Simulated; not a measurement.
# Zr9In4, r2SCAN: a self-consistent calculation at fixed positions

Program: an electronic-structure code (development build), plane waves with its own PAW datasets. The system is an isolated atom, molecule or cluster in a periodic box.

## Input

Lengths are in Å, energies in eV and positions fractional. Keys for the starting density, mixing and convergence are left out.

```yaml
crystal:
  lattice:
    - [14.001819, 0.0, 0.0]
    - [0.0, 14.001819, 0.0]
    - [0.0, 0.0, 14.001819]
  atoms:
    - { symbol: Zr, position: [0.338342151, 0.338342151, 0.5] }
    - { symbol: Zr, position: [0.5, 0.338342151, 0.338342151] }
    - { symbol: Zr, position: [0.5, 0.338342151, 0.661657849] }
    - { symbol: Zr, position: [0.338342151, 0.661657849, 0.5] }
    - { symbol: Zr, position: [0.5, 0.5, 0.5] }
    - { symbol: Zr, position: [0.5, 0.661657849, 0.338342151] }
    - { symbol: In, position: [0.338342151, 0.5, 0.338342151] }
    - { symbol: Zr, position: [0.5, 0.661657849, 0.661657849] }
    - { symbol: In, position: [0.338342151, 0.5, 0.661657849] }
    - { symbol: Zr, position: [0.661657849, 0.338342151, 0.5] }
    - { symbol: Zr, position: [0.661657849, 0.661657849, 0.5] }
    - { symbol: In, position: [0.661657849, 0.5, 0.338342151] }
    - { symbol: In, position: [0.661657849, 0.5, 0.661657849] }
kpoints:
  mp_grid: { grid: [1, 1, 1], shift: [0.0, 0.0, 0.0] }
magnetization:
  spin_polarized: false
scf:
  occupations: { method: gaussian, width: 0.0634 }
  lower_state_search: "off"
hamiltonian:
  pseudopotentials: { kind: paw }
  xc: r2scan
basis:
  ecutwfc: 500
```

## Result

- Free energy: -60178.0310 eV per cell, -4629.0793 eV per atom (its zero depends on the PAW datasets)
- Energy extrapolated to zero smearing: -60177.9880 eV per cell
- Valence electrons: 160
- k-points at the start of the run: 1
- Spin: not polarised

Electrons near each atom are the smooth valence density's integral over a sphere (radii in Å: Zr 1.40, In 1.40). The spheres may overlap, only waves up to 11 Å⁻¹ are summed, and the values aren't ionic charges.

| Atom | Electrons |
|---|---|
| Zr 1 | 9.84 |
| Zr 2 | 9.84 |
| Zr 3 | 9.84 |
| Zr 4 | 9.84 |
| Zr 5 | 9.91 |
| Zr 6 | 9.84 |
| In 7 | 11.40 |
| Zr 8 | 9.84 |
| In 9 | 11.40 |
| Zr 10 | 9.84 |
| Zr 11 | 9.84 |
| In 12 | 11.40 |
| In 13 | 11.40 |

Long-wave Fourier components of the smooth valence density, as its integral over the cell times exp(-iG·r), in electrons:

| h k l | d, Å | Re | Im |
|---|---|---|---|
| 0 0 1 | 14.002 | -109 | 0.00 |
| 0 1 0 | 14.002 | -111 | 0.00 |
| 1 0 0 | 14.002 | -109 | 0.00 |
| 0 1 1 | 9.901 | 72.8 | 0.00 |
| 0 1 -1 | 9.901 | 72.8 | 0.00 |
| 1 0 1 | 9.901 | 72.1 | 0.00 |
| 1 0 -1 | 9.901 | 72.1 | 0.00 |
| 1 1 0 | 9.901 | 72.8 | 0.00 |
| 1 -1 0 | 9.901 | 72.8 | 0.00 |
| 1 1 1 | 8.084 | -47.8 | 0.00 |
| 1 1 -1 | 8.084 | -47.8 | 0.00 |
| 1 -1 1 | 8.084 | -47.8 | 0.00 |
| 1 -1 -1 | 8.084 | -47.8 | 0.00 |
| 0 0 2 | 7.001 | 12.6 | 0.00 |

This state isn't known to be the ground state.
